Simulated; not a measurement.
# ReO6Y2Cu, HSE06: a self-consistent calculation at fixed positions

Program: an electronic-structure code (development build), plane waves with its own PAW datasets. The cell is a known structure type with other elements put in, at an estimated volume. It was generated, and needn't be a real material.

## Input

Lengths are in Å, energies in eV and positions fractional. Keys for the starting density, mixing and convergence are left out.

```yaml
crystal:
  lattice:
    - [0.0, 5.45889, 0.0]
    - [5.45889, 0.0, 0.0]
    - [2.729445, 2.729445, -3.916828]
  atoms:
    - { symbol: Re, position: [0.5, 0.5, 0.0] }
    - { symbol: O, position: [0.257, 0.257, 0.486] }
    - { symbol: O, position: [0.743, 0.743, 0.514] }
    - { symbol: O, position: [0.2238, 0.2934, 0.0] }
    - { symbol: O, position: [0.2934, 0.7762, 0.0] }
    - { symbol: O, position: [0.7762, 0.7066, 0.0] }
    - { symbol: O, position: [0.7066, 0.2238, 0.0] }
    - { symbol: "Y", position: [0.75, 0.25, 0.5] }
    - { symbol: "Y", position: [0.25, 0.75, 0.5] }
    - { symbol: Cu, position: [0.0, 0.0, 0.0] }
kpoints:
  mp_grid: { grid: [2, 2, 3], shift: [0, 0, 0] }
magnetization:
  spin_polarized: false
scf:
  occupations: { method: fermi_dirac }
hamiltonian:
  pseudopotentials: { kind: paw }
  xc: hse06
total_charge: 1
basis:
  ecutwfc: 420
```

## Result

The hybrid ran on the mesh above. Its free energy and density were then corrected to a 4×4×5 mesh, by adding the change that a PBE run showed between the two meshes.

- Free energy: -28616.6597 eV per cell, -2861.6660 eV per atom (its zero depends on the PAW datasets)
- Valence electrons: 91
- k-points at the start of the run: 8
- Spin: not polarised

Electrons near each atom are the smooth valence density's integral over a sphere (radii in Å: Re 1.40, O 0.95, Y 1.40, Cu 1.40). The spheres may overlap, only waves up to 11 Å⁻¹ are summed, and the values aren't ionic charges.

| Atom | Electrons |
|---|---|
| Re 1 | 15.00 |
| O 2 | 5.77 |
| O 3 | 5.77 |
| O 4 | 5.78 |
| O 5 | 5.78 |
| O 6 | 5.78 |
| O 7 | 5.78 |
| Y 8 | 8.43 |
| Y 9 | 8.43 |
| Cu 10 | 19.29 |

Long-wave Fourier components of the smooth valence density, as its integral over the cell times exp(-iG·r), in electrons:

| h k l | d, Å | Re | Im |
|---|---|---|---|
| 0 1 0 | 4.479 | 4.24 | 0.00 |
| 0 1 1 | 4.479 | 4.23 | 0.00 |
| 1 0 0 | 4.479 | 4.22 | 0.00 |
| 1 0 1 | 4.479 | 4.22 | 0.00 |
| 0 0 1 | 3.917 | 23.2 | 0.00 |
| 1 1 1 | 3.860 | 22.3 | 0.00 |
| 1 -1 0 | 3.860 | 22.2 | 0.00 |
| 1 1 0 | 2.749 | 21.4 | 0.00 |
| 1 1 2 | 2.749 | 21.4 | 0.00 |
| 1 -1 1 | 2.749 | 21.4 | 0.00 |
| 1 -1 -1 | 2.749 | 21.4 | 0.00 |
| 0 2 1 | 2.729 | 23.6 | 0.00 |
| 2 0 1 | 2.729 | 23.7 | 0.00 |
| 0 1 2 | 2.356 | 7.24 | 0.00 |

This state isn't known to be the ground state.
